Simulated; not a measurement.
# Ni3Se2Pb2, a composed functional: a self-consistent calculation at fixed positions

Program: an electronic-structure code (development build), plane waves with its own PAW datasets. The cell matches entry 8104159 of the Crystallography Open Database, at 0.997 times its volume per atom.

## Input

Lengths are in Å, energies in eV and positions fractional. Keys for the starting density, mixing and convergence are left out.

```yaml
crystal:
  lattice:
    - [2.80578247, 1.61991764, 4.75764635]
    - [-2.80578247, 1.61991764, 4.75764635]
    - [0.0, -3.23983527, 4.75764635]
  atoms:
    - { symbol: Ni, position: [0.0, 0.0, 0.5] }
    - { symbol: Ni, position: [0.5, 0.0, 0.0] }
    - { symbol: Ni, position: [0.0, 0.5, 0.0] }
    - { symbol: Se, position: [0.2809, 0.2809, 0.2809] }
    - { symbol: Se, position: [0.7191, 0.7191, 0.7191] }
    - { symbol: Pb, position: [0.5, 0.5, 0.5] }
    - { symbol: Pb, position: [0.0, 0.0, 0.0] }
kpoints:
  mp_grid: { grid: [4, 4, 4], shift: [0.0, 0.0, 0.0] }
magnetization:
  spin_polarized: false
scf:
  occupations: { method: fermi_dirac, width: 0.0211 }
  lower_state_search: "off"
hamiltonian:
  pseudopotentials: { kind: paw }
  xc:
    exchange: { pbe: { weight: 1.0, kappa: 0.779, mu: 0.2421 } }
    correlation: lda
basis:
  ecutwfc: 420
```

## Result

- Free energy: -52754.1327 eV per cell, -7536.3047 eV per atom (its zero depends on the PAW datasets)
- Energy extrapolated to zero smearing: -52754.1294 eV per cell
- Valence electrons: 114
- k-points at the start of the run: 13
- Spin: not polarised

Electrons near each atom are the smooth valence density's integral over a sphere (radii in Å: Ni 1.38, Se 1.40, Pb 1.40). The spheres may overlap, only waves up to 11 Å⁻¹ are summed, and the values aren't ionic charges.

| Atom | Electrons |
|---|---|
| Ni 1 | 17.79 |
| Ni 2 | 17.79 |
| Ni 3 | 17.79 |
| Se 4 | 15.26 |
| Se 5 | 15.26 |
| Pb 6 | 12.07 |
| Pb 7 | 11.99 |

Long-wave Fourier components of the smooth valence density, as its integral over the cell times exp(-iG·r), in electrons:

| h k l | d, Å | Re | Im |
|---|---|---|---|
| 1 1 1 | 4.758 | -33.1 | 0.00 |
| 1 0 0 | 4.600 | 10.7 | 0.00 |
| 0 0 1 | 4.600 | 10.7 | 0.00 |
| 0 1 0 | 4.600 | 10.7 | 0.00 |
| 1 1 0 | 4.017 | -19.7 | 0.00 |
| 0 1 1 | 4.017 | -19.7 | 0.00 |
| 1 0 1 | 4.017 | -19.7 | 0.00 |
| 2 1 1 | 2.876 | 16.0 | 0.00 |
| 1 1 2 | 2.876 | 16.0 | 0.00 |
| 1 2 1 | 2.876 | 16.0 | 0.00 |
| 0 1 -1 | 2.806 | 21.5 | 0.00 |
| 1 0 -1 | 2.806 | 21.5 | 0.00 |
| 1 -1 0 | 2.806 | 21.5 | 0.00 |
| 2 1 2 | 2.461 | -3.52 | 0.00 |

This state isn't known to be the ground state.
